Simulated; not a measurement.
# La2F6, PBE: a self-consistent calculation at fixed positions

Program: an electronic-structure code (development build), plane waves with its own PAW datasets. The cell is strained, with displaced atoms. It was generated, and needn't be a real material.

## Input

Lengths are in Å, energies in eV and positions fractional. Keys for the starting density, mixing and convergence are left out.

```yaml
crystal:
  lattice:
    - [1.971464, 3.544832, -0.005089]
    - [-2.028309, 3.577651, -0.00656]
    - [0.002607, -0.011924, 7.070919]
  atoms:
    - { symbol: La, position: [0.378529, 0.302132, 0.23054] }
    - { symbol: La, position: [0.695031, 0.688326, 0.753263] }
    - { symbol: F, position: [0.02787, 0.004808, 0.232957] }
    - { symbol: F, position: [0.946718, 0.04459, 0.755353] }
    - { symbol: F, position: [0.353698, 0.30814, 0.584945] }
    - { symbol: F, position: [0.660299, 0.617782, 0.054571] }
    - { symbol: F, position: [0.347146, 0.291423, 0.942682] }
    - { symbol: F, position: [0.598843, 0.653772, 0.438837] }
kpoints:
  mp_grid: { grid: [5, 5, 3], shift: [0.0, 0.0, 0.5] }
magnetization:
  spin_polarized: false
scf:
  occupations: { method: fermi_dirac }
  lower_state_search: "off"
hamiltonian:
  pseudopotentials: { kind: paw }
  xc: pbe
basis:
  ecutwfc: 420
```

## Result

- Free energy: -17364.5442 eV per cell, -2170.5680 eV per atom (its zero depends on the PAW datasets)
- Energy extrapolated to zero smearing: -17364.5442 eV per cell
- Valence electrons: 64
- k-points at the start of the run: 38
- Spin: not polarised

Electrons near each atom are the smooth valence density's integral over a sphere (radii in Å: La 1.40, F 0.96). The spheres may overlap, only waves up to 11 Å⁻¹ are summed, and the values aren't ionic charges.

| Atom | Electrons |
|---|---|
| La 1 | 8.38 |
| La 2 | 8.38 |
| F 3 | 6.79 |
| F 4 | 6.80 |
| F 5 | 6.74 |
| F 6 | 6.79 |
| F 7 | 6.83 |
| F 8 | 6.75 |

Long-wave Fourier components of the smooth valence density, as its integral over the cell times exp(-iG·r), in electrons:

| h k l | d, Å | Re | Im |
|---|---|---|---|
| 0 0 1 | 7.071 | 2.72 | 1.14 |
| 1 1 0 | 3.561 | -2.43 | -1.92 |
| 0 0 2 | 3.535 | -5.63 | -2.84 |
| 0 1 0 | 3.511 | -3.37 | -4.34 |
| 1 0 0 | 3.463 | -8.91 | 1.06 |
| 1 1 -1 | 3.185 | 1.26 | 3.99 |
| 1 1 1 | 3.176 | -3.68 | -3.56 |
| 0 1 -1 | 3.148 | -0.80 | -2.41 |
| 0 1 1 | 3.142 | 0.86 | -1.13 |
| 1 0 -1 | 3.111 | 4.85 | -0.62 |
| 1 0 1 | 3.109 | -1.42 | 1.99 |
| 1 1 -2 | 2.513 | -12.8 | -2.57 |
| 1 1 2 | 2.505 | -8.65 | -2.18 |
| 0 1 -2 | 2.494 | -11.8 | 0.64 |

This state isn't known to be the ground state.
